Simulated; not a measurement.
# CaSn2As2, a composed functional: a self-consistent calculation at fixed positions

Program: an electronic-structure code (development build), plane waves with its own PAW datasets. The cell is a known structure type with other elements put in, at an estimated volume. It was generated, and needn't be a real material.

## Input

Lengths are in Å, energies in eV and positions fractional. Keys for the starting density, mixing and convergence are left out.

```yaml
crystal:
  lattice:
    - [2.072594, 3.589838, 0.0]
    - [-2.072594, 3.589838, 0.0]
    - [0.0, -2.393225, 8.784043]
  atoms:
    - { symbol: Ca, position: [0.0, 0.0, 0.0] }
    - { symbol: Sn, position: [0.2086, 0.2086, 0.6258] }
    - { symbol: Sn, position: [0.7914, 0.7914, 0.3742] }
    - { symbol: As, position: [0.40736, 0.40736, 0.22208] }
    - { symbol: As, position: [0.59264, 0.59264, 0.77792] }
kpoints:
  mp_grid: { grid: [5, 5, 2], shift: [0.0, 0.0, 0.5] }
magnetization:
  spin_polarized: false
scf:
  occupations: { method: fermi_dirac }
  lower_state_search: "off"
hamiltonian:
  pseudopotentials: { kind: paw }
  xc: { exchange: { b88: 0.51, pbe: 0.49 }, correlation: lyp }
basis:
  ecutwfc: 420
```

## Result

- Free energy: -23607.3565 eV per cell, -4721.4713 eV per atom (its zero depends on the PAW datasets)
- Energy extrapolated to zero smearing: -23607.3497 eV per cell
- Valence electrons: 68
- k-points at the start of the run: 15
- Spin: not polarised

Electrons near each atom are the smooth valence density's integral over a sphere (radii in Å: Ca 1.40, Sn 1.40, As 1.40). The spheres may overlap, only waves up to 11 Å⁻¹ are summed, and the values aren't ionic charges.

| Atom | Electrons |
|---|---|
| Ca 1 | 8.43 |
| Sn 2 | 12.25 |
| Sn 3 | 12.25 |
| As 4 | 14.17 |
| As 5 | 14.17 |

Long-wave Fourier components of the smooth valence density, as its integral over the cell times exp(-iG·r), in electrons:

| h k l | d, Å | Re | Im |
|---|---|---|---|
| 0 0 1 | 8.784 | -4.17 | 0.00 |
| 0 0 2 | 4.392 | -16.0 | 0.00 |
| 1 0 0 | 3.557 | -7.61 | 0.00 |
| 1 1 -1 | 3.557 | -7.61 | 0.00 |
| 0 1 0 | 3.557 | -7.61 | 0.00 |
| 1 0 -1 | 3.464 | -0.87 | 0.00 |
| 1 1 0 | 3.464 | -0.86 | 0.00 |
| 0 1 -1 | 3.464 | -0.87 | 0.00 |
| 1 0 1 | 3.152 | -0.06 | 0.00 |
| 1 1 -2 | 3.152 | -0.06 | 0.00 |
| 0 1 1 | 3.152 | -0.06 | 0.00 |
| 0 1 -2 | 2.967 | 40.7 | 0.00 |
| 1 0 -2 | 2.967 | 40.7 | 0.00 |
| 1 1 1 | 2.967 | 40.7 | 0.00 |

This state isn't known to be the ground state.
